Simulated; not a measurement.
# In2Te4Ag2, r2SCAN: a self-consistent calculation at fixed positions

Program: an electronic-structure code (development build), plane waves with its own PAW datasets. The cell is disordered. It was generated, and needn't be a real material.

## Input

Lengths are in Å, energies in eV and positions fractional. Keys for the starting density, mixing and convergence are left out.

```yaml
crystal:
  lattice:
    - [6.210994, 0.049412, -1.218784]
    - [0.612957, 6.678152, -0.966464]
    - [1.347125, 1.090467, 6.357651]
  atoms:
    - { symbol: In, position: [0.831624, 0.059317, 0.168319] }
    - { symbol: In, position: [0.894137, 0.536659, 0.347652] }
    - { symbol: Te, position: [0.641423, 0.473699, 0.924928] }
    - { symbol: Te, position: [0.137297, 0.508455, 0.789606] }
    - { symbol: Te, position: [0.285294, 0.775872, 0.149535] }
    - { symbol: Te, position: [0.332167, 0.23996, 0.244215] }
    - { symbol: Ag, position: [0.90822, 0.116303, 0.663061] }
    - { symbol: Ag, position: [0.514603, 0.838632, 0.583426] }
kpoints:
  mp_grid: { grid: [3, 3, 3], shift: [0.0, 0.5, 0.5] }
magnetization:
  spin_polarized: false
scf:
  occupations: { method: fermi_dirac }
  lower_state_search: "off"
hamiltonian:
  pseudopotentials: { kind: paw }
  xc: r2scan
basis:
  ecutwfc: 500
```

## Result

- Free energy: -54408.0050 eV per cell, -6801.0006 eV per atom (its zero depends on the PAW datasets)
- Energy extrapolated to zero smearing: -54407.9224 eV per cell
- Valence electrons: 128
- k-points at the start of the run: 14
- Spin: not polarised

Electrons near each atom are the smooth valence density's integral over a sphere (radii in Å: In 1.40, Te 1.40, Ag 1.40). The spheres may overlap, only waves up to 11 Å⁻¹ are summed, and the values aren't ionic charges.

| Atom | Electrons |
|---|---|
| In 1 | 11.25 |
| In 2 | 11.25 |
| Te 3 | 13.91 |
| Te 4 | 13.93 |
| Te 5 | 13.93 |
| Te 6 | 13.94 |
| Ag 7 | 17.79 |
| Ag 8 | 17.77 |

Long-wave Fourier components of the smooth valence density, as the integral over the cell of the density times exp(-iG·r), in electrons:

| h k l | d, Å | Re | Im |
|---|---|---|---|
| 0 1 0 | 6.717 | -3.27 | -0.17 |
| 0 0 1 | 6.583 | -0.17 | -1.04 |
| 1 0 0 | 6.280 | 1.92 | 2.06 |
| 1 1 0 | 4.899 | 6.87 | -10.6 |
| 0 1 1 | 4.804 | -17.3 | -10.3 |
| 0 1 -1 | 4.605 | -14.6 | 1.86 |
| 1 0 1 | 4.569 | -13.4 | -0.86 |
| 1 0 -1 | 4.520 | 9.10 | -11.6 |
| 1 -1 0 | 4.329 | -11.9 | 22.9 |
| 1 1 1 | 4.006 | 26.2 | 17.1 |
| 1 1 -1 | 3.858 | 14.1 | 2.04 |
| 1 -1 -1 | 3.650 | 29.1 | -14.6 |
| 1 -1 1 | 3.584 | -20.5 | -18.0 |
| 0 2 0 | 3.359 | 8.63 | -6.41 |

This state isn't known to be the ground state.
